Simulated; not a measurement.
# Se2PbNi2, r2SCAN: a self-consistent calculation at fixed positions

Program: an electronic-structure code (development build), plane waves with its own PAW datasets. The cell is a known structure type with other elements put in, then strained and with its atoms displaced. It was generated, and needn't be a real material.

## Input

Lengths are in Å, energies in eV and positions fractional. Keys for the starting density, mixing and convergence are left out.

```yaml
crystal:
  lattice:
    - [-0.012941, 3.846136, -0.041458]
    - [3.964048, -0.012941, 0.046951]
    - [1.894566, 1.98811, -6.764003]
  atoms:
    - { symbol: Se, position: [0.36137, 0.36148, 0.279252] }
    - { symbol: Se, position: [0.613475, 0.630909, 0.721671] }
    - { symbol: Pb, position: [0.020702, 0.981966, 0.009012] }
    - { symbol: Ni, position: [0.723122, 0.235681, 0.500426] }
    - { symbol: Ni, position: [0.256999, 0.751615, 0.488992] }
kpoints:
  mp_grid: { grid: [5, 5, 3], shift: [0.0, 0.0, 0.5] }
magnetization:
  spin_polarized: true
  magnetic_field: -31.14
scf:
  occupations: { method: fermi_dirac }
hamiltonian:
  pseudopotentials: { kind: paw }
  xc: r2scan
basis:
  ecutwfc: 500
```

## Result

- Free energy: -34568.6109 eV per cell, -6913.7222 eV per atom (its zero depends on the PAW datasets)
- Energy extrapolated to zero smearing: -34568.5529 eV per cell
- Valence electrons: 82
- k-points at the start of the run: 38
- Spin: collinear
- Total spin moment of the cell: about -1.8 μB

Electrons near each atom are the smooth valence density's integral over a sphere (radii in Å: Se 1.40, Pb 1.40, Ni 1.38). The spheres may overlap, only waves up to 11 Å⁻¹ are summed, and the values aren't ionic charges. The spin moments are the program's own, from other spheres that don't overlap.

| Atom | Electrons | Spin moment, μB |
|---|---|---|
| Se 1 | 15.16 | -0.11 |
| Se 2 | 15.11 | -0.12 |
| Pb 3 | 11.80 | 0.04 |
| Ni 4 | 17.57 | -0.83 |
| Ni 5 | 17.57 | -0.82 |

Long-wave Fourier components of the smooth valence density, as its integral over the cell times exp(-iG·r), in electrons:

| h k l | d, Å | Re | Im |
|---|---|---|---|
| 0 0 1 | 6.764 | -27.1 | -1.78 |
| 0 1 0 | 3.828 | -5.93 | 0.70 |
| 0 1 1 | 3.779 | -6.68 | 0.15 |
| 1 0 1 | 3.720 | -3.17 | -2.53 |
| 1 0 0 | 3.678 | -11.5 | -2.70 |
| 0 0 2 | 3.382 | 14.9 | 1.09 |
| 0 1 -1 | 3.013 | 23.6 | 1.75 |
| 1 0 2 | 2.957 | 25.6 | -0.45 |
| 0 1 2 | 2.942 | 25.7 | 0.28 |
| 1 0 -1 | 2.896 | 28.4 | 1.02 |
| 1 -1 0 | 2.768 | 1.05 | -1.08 |
| 1 1 1 | 2.751 | 1.40 | -1.96 |
| 1 -1 1 | 2.591 | 26.7 | -0.70 |
| 1 1 0 | 2.550 | 29.4 | 2.29 |

This state isn't known to be the ground state.
